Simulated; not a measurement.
# Ge3, PBE: a self-consistent calculation at fixed positions

Program: an electronic-structure code (development build), plane waves with its own PAW datasets. The cell is a known structure type with other elements put in, then strained and with its atoms displaced. It was generated, and needn't be a real material.

## Input

Lengths are in Å, energies in eV and positions fractional. Keys for the starting density, mixing and convergence are left out.

```yaml
crystal:
  lattice:
    - [-0.009395, 2.887268, 2.92071]
    - [2.936355, -0.031419, 2.942734]
    - [2.92371, 2.896647, -0.018773]
  atoms:
    - { symbol: Ge, position: [0.027623, 0.982089, 0.002956] }
    - { symbol: Ge, position: [0.277774, 0.173279, 0.235316] }
    - { symbol: Ge, position: [0.66474, 0.784161, 0.72391] }
kpoints:
  mp_grid: { grid: [5, 5, 5], shift: [0.5, 0.0, 0.5] }
magnetization:
  spin_polarized: false
scf:
  occupations: { method: fermi_dirac }
  lower_state_search: "off"
hamiltonian:
  pseudopotentials: { kind: paw }
  xc: pbe
basis:
  ecutwfc: 420
```

## Result

- Free energy: -12881.6931 eV per cell, -4293.8977 eV per atom (its zero depends on the PAW datasets)
- Energy extrapolated to zero smearing: -12881.6753 eV per cell
- Valence electrons: 42
- k-points at the start of the run: 63
- Spin: not polarised

Electrons near each atom are the smooth valence density's integral over a sphere (radii in Å: Ge 1.40). The spheres may overlap, only waves up to 11 Å⁻¹ are summed, and the values aren't ionic charges.

| Atom | Electrons |
|---|---|
| Ge 1 | 13.57 |
| Ge 2 | 13.22 |
| Ge 3 | 13.28 |

Long-wave Fourier components of the smooth valence density, as its integral over the cell times exp(-iG·r), in electrons:

| h k l | d, Å | Re | Im |
|---|---|---|---|
| 0 1 0 | 3.406 | 17.3 | 2.10 |
| 0 0 1 | 3.386 | 9.60 | -0.27 |
| 1 0 0 | 3.372 | 3.11 | -3.06 |
| 1 1 1 | 3.357 | 11.0 | -0.45 |
| 1 1 0 | 2.941 | -8.62 | -6.52 |
| 0 1 1 | 2.935 | -8.02 | -3.80 |
| 1 0 1 | 2.907 | -7.38 | -7.15 |
| 0 1 -1 | 2.082 | 21.5 | 1.06 |
| 1 2 1 | 2.078 | 19.6 | 8.05 |
| 1 0 -1 | 2.076 | 21.6 | -0.41 |
| 1 -1 0 | 2.073 | 18.6 | -1.59 |
| 1 1 2 | 2.058 | 19.9 | 7.29 |
| 2 1 1 | 2.053 | 18.3 | 6.09 |
| 1 2 0 | 1.780 | 2.56 | -1.65 |

This state isn't known to be the ground state.
